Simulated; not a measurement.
# O3PbTi, a composed functional: a self-consistent calculation at fixed positions

Program: an electronic-structure code (development build), plane waves with its own PAW datasets. The cell is strained, with displaced atoms. It was generated, and needn't be a real material.

## Input

Lengths are in Å, energies in eV and positions fractional. Keys for the starting density, mixing and convergence are left out.

```yaml
crystal:
  lattice:
    - [3.84624772, -0.00290335, -0.00019364]
    - [-0.00290335, 3.86346114, -0.01702766]
    - [-0.0002051, -0.01803478, 4.07979325]
  atoms:
    - { symbol: O, position: [0.49968099, 0.99612841, 0.61616254] }
    - { symbol: O, position: [0.99486656, 0.49208146, 0.6096067] }
    - { symbol: O, position: [0.50615745, 0.49846177, 0.13953923] }
    - { symbol: Pb, position: [0.99130886, 0.99253025, 0.99355208] }
    - { symbol: Ti, position: [0.49379199, 0.49792603, 0.5291434] }
kpoints:
  mp_grid: { grid: [5, 5, 5], shift: [0.0, 0.0, 0.5] }
magnetization:
  spin_polarized: true
scf:
  occupations: { method: fermi_dirac }
hamiltonian:
  pseudopotentials: { kind: paw }
  xc: { exchange: r2scan, correlation: pbe }
basis:
  ecutwfc: 500
```

## Result

- Free energy: -16133.6737 eV per cell, -3226.7347 eV per atom (its zero depends on the PAW datasets)
- Energy extrapolated to zero smearing: -16133.6737 eV per cell
- Valence electrons: 44
- k-points at the start of the run: 63
- Spin: collinear, with every site's spin moment under 0.01 μB

Electrons near each atom are the smooth valence density's integral over a sphere (radii in Å: O 0.95, Pb 1.40, Ti 1.40). The spheres may overlap, only waves up to 11 Å⁻¹ are summed, and the values aren't ionic charges.

| Atom | Electrons |
|---|---|
| O 1 | 5.79 |
| O 2 | 5.80 |
| O 3 | 5.91 |
| Pb 4 | 11.85 |
| Ti 5 | 12.83 |

Long-wave Fourier components of the smooth valence density, as the integral over the cell of the density times exp(-iG·r), in electrons:

| h k l | d, Å | Re | Im |
|---|---|---|---|
| 0 0 1 | 4.080 | -3.66 | 4.70 |
| 0 1 0 | 3.863 | -4.34 | 0.14 |
| 1 0 0 | 3.846 | -4.34 | 0.52 |
| 0 1 -1 | 2.818 | 11.0 | -2.02 |
| 1 0 -1 | 2.799 | 10.7 | -1.56 |
| 1 0 1 | 2.798 | 10.8 | 2.83 |
| 0 1 1 | 2.793 | 11.0 | 2.94 |
| 1 -1 0 | 2.728 | 9.11 | 0.19 |
| 1 1 0 | 2.724 | 9.07 | 0.43 |
| 1 -1 1 | 2.274 | 7.33 | -6.63 |
| 1 1 -1 | 2.272 | 7.45 | 6.77 |
| 1 -1 -1 | 2.261 | 7.78 | 5.93 |
| 1 1 1 | 2.259 | 7.58 | -5.77 |
| 0 0 2 | 2.040 | 9.33 | -10.8 |

This state isn't known to be the ground state.
